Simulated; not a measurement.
# Si2PrRu3, PBE: a self-consistent calculation at fixed positions

Program: an electronic-structure code (development build), plane waves with its own PAW datasets. The cell is a known structure type with other elements put in, at an estimated volume. It was generated, and needn't be a real material.

## Input

Lengths are in Å, energies in eV and positions fractional. Keys for the starting density, mixing and convergence are left out.

```yaml
crystal:
  lattice:
    - [2.9694442, 5.14322532, 0.0]
    - [-2.9694442, 5.14322532, 0.0]
    - [0.0, 0.0, 3.23675906]
  atoms:
    - { symbol: Si, position: [0.3333, 0.3334, 0.0] }
    - { symbol: Si, position: [0.6666, 0.6667, 0.0] }
    - { symbol: Pr, position: [0.0, 0.0, 0.0] }
    - { symbol: Ru, position: [0.5, 0.5, 0.5] }
    - { symbol: Ru, position: [0.5, 0.0, 0.5] }
    - { symbol: Ru, position: [0.0, 0.5, 0.5] }
kpoints:
  mp_grid: { grid: [4, 4, 6], shift: [0.0, 0.0, 0.5] }
magnetization:
  spin_polarized: false
scf:
  occupations: { method: fermi_dirac, width: 0.129 }
  lower_state_search: "off"
hamiltonian:
  pseudopotentials: { kind: paw }
  xc: pbe
basis:
  ecutwfc: 420
```

## Result

- Free energy: -25845.5741 eV per cell, -4307.5957 eV per atom (its zero depends on the PAW datasets)
- Energy extrapolated to zero smearing: -25845.2521 eV per cell
- Valence electrons: 69
- k-points at the start of the run: 21
- Spin: not polarised

Electrons near each atom are the smooth valence density's integral over a sphere (radii in Å: Si 1.40, Pr 1.40, Ru 1.40). The spheres may overlap, only waves up to 11 Å⁻¹ are summed, and the values aren't ionic charges.

| Atom | Electrons |
|---|---|
| Si 1 | 4.28 |
| Si 2 | 4.28 |
| Pr 3 | 10.39 |
| Ru 4 | 15.45 |
| Ru 5 | 15.45 |
| Ru 6 | 15.45 |

Long-wave Fourier components of the smooth valence density, as the integral over the cell of the density times exp(-iG·r), in electrons:

| h k l | d, Å | Re | Im |
|---|---|---|---|
| 0 1 0 | 5.143 | -6.54 | 0.00 |
| 1 0 0 | 5.143 | -6.54 | 0.00 |
| 1 1 0 | 5.143 | -6.54 | 0.00 |
| 0 0 1 | 3.237 | -22.2 | 0.00 |
| 1 -1 0 | 2.969 | -2.17 | 0.00 |
| 1 2 0 | 2.969 | -2.17 | 0.00 |
| 2 1 0 | 2.969 | -2.17 | 0.00 |
| 0 1 1 | 2.739 | 12.9 | 0.00 |
| 0 1 -1 | 2.739 | 12.9 | 0.00 |
| 1 0 1 | 2.739 | 12.9 | 0.00 |
| 1 0 -1 | 2.739 | 12.9 | 0.00 |
| 1 1 1 | 2.739 | 12.9 | 0.00 |
| 1 1 -1 | 2.739 | 12.9 | 0.00 |
| 0 2 0 | 2.572 | 28.3 | 0.00 |

This state isn't known to be the ground state. Spin polarisation was switched off, and a magnetic state may lie much lower.
